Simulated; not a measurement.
# Sb6Cs2O8, a composed functional: a self-consistent calculation at fixed positions

Program: an electronic-structure code (development build), plane waves with its own PAW datasets. The cell is a slab in vacuum. It was generated, and needn't be a real material.

## Input

Lengths are in Å, energies in eV and positions fractional. Keys for the starting density, mixing and convergence are left out.

```yaml
crystal:
  lattice:
    - [5.79949, 0.0, 0.0]
    - [3.640972, -10.044247, 0.0]
    - [0.0, 0.0, 18.001545]
  atoms:
    - { symbol: Sb, position: [0.736929, 0.961358, 0.072446] }
    - { symbol: Sb, position: [0.339507, 0.899928, 0.222773] }
    - { symbol: Sb, position: [0.344132, 0.710955, 0.001397] }
    - { symbol: Sb, position: [0.131284, 0.235192, 0.127404] }
    - { symbol: Sb, position: [0.689153, 0.142345, 0.269391] }
    - { symbol: Sb, position: [0.979336, 0.628534, 0.15767] }
    - { symbol: Cs, position: [0.52288, 0.433762, 0.124454] }
    - { symbol: Cs, position: [0.020148, 0.330933, 0.30241] }
    - { symbol: O, position: [0.153413, 0.766506, 0.109261] }
    - { symbol: O, position: [0.969354, 0.178424, 0.033541] }
    - { symbol: O, position: [0.882083, 0.089773, 0.168413] }
    - { symbol: O, position: [0.047876, 0.692279, 0.246719] }
    - { symbol: O, position: [0.639757, 0.816341, 0.148204] }
    - { symbol: O, position: [0.572925, 0.96685, 0.278035] }
    - { symbol: O, position: [0.389968, 0.057833, 0.137665] }
    - { symbol: O, position: [0.526999, 0.847229, 0.000362] }
kpoints:
  mp_grid: { grid: [4, 2, 1], shift: [0.5, 0.0, 0.0] }
magnetization:
  spin_polarized: false
scf:
  occupations: { method: fermi_dirac, width: 0.0727 }
  lower_state_search: "off"
hamiltonian:
  pseudopotentials: { kind: paw }
  xc: { exchange: rpw86, correlation: pbe }
basis:
  ecutwfc: 420
```

## Result

- Free energy: -55235.7997 eV per cell, -3452.2375 eV per atom (its zero depends on the PAW datasets)
- Energy extrapolated to zero smearing: -55235.7139 eV per cell
- Valence electrons: 156
- k-points at the start of the run: 4
- Spin: not polarised

Electrons near each atom are the smooth valence density's integral over a sphere (radii in Å: Sb 1.40, Cs 1.40, O 0.95). The spheres may overlap, only waves up to 11 Å⁻¹ are summed, and the values aren't ionic charges.

| Atom | Electrons |
|---|---|
| Sb 1 | 12.65 |
| Sb 2 | 12.92 |
| Sb 3 | 12.96 |
| Sb 4 | 13.17 |
| Sb 5 | 13.04 |
| Sb 6 | 13.34 |
| Cs 7 | 6.70 |
| Cs 8 | 6.70 |
| O 9 | 5.53 |
| O 10 | 5.42 |
| O 11 | 5.52 |
| O 12 | 5.60 |
| O 13 | 5.60 |
| O 14 | 5.59 |
| O 15 | 5.66 |
| O 16 | 5.50 |

Long-wave Fourier components of the smooth valence density, as its integral over the cell times exp(-iG·r), in electrons:

| h k l | d, Å | Re | Im |
|---|---|---|---|
| 0 0 1 | 18.002 | 76.2 | -104 |
| 0 1 0 | 10.044 | 34.3 | 12.6 |
| 0 0 2 | 9.001 | -20.8 | -64.6 |
| 0 1 1 | 8.771 | 12.2 | -5.84 |
| 0 1 -1 | 8.771 | 15.9 | 43.9 |
| 0 1 2 | 6.703 | -0.86 | 2.60 |
| 0 1 -2 | 6.703 | -16.4 | 24.8 |
| 0 0 3 | 6.000 | -12.8 | -3.74 |
| 1 1 0 | 5.670 | -7.52 | 0.10 |
| 1 0 0 | 5.452 | 1.58 | -1.48 |
| 1 1 1 | 5.408 | 8.34 | 8.36 |
| 1 1 -1 | 5.408 | -4.33 | -18.2 |
| 1 0 1 | 5.218 | 1.76 | -14.0 |
| 1 0 -1 | 5.218 | -4.70 | 0.35 |

This state isn't known to be the ground state.
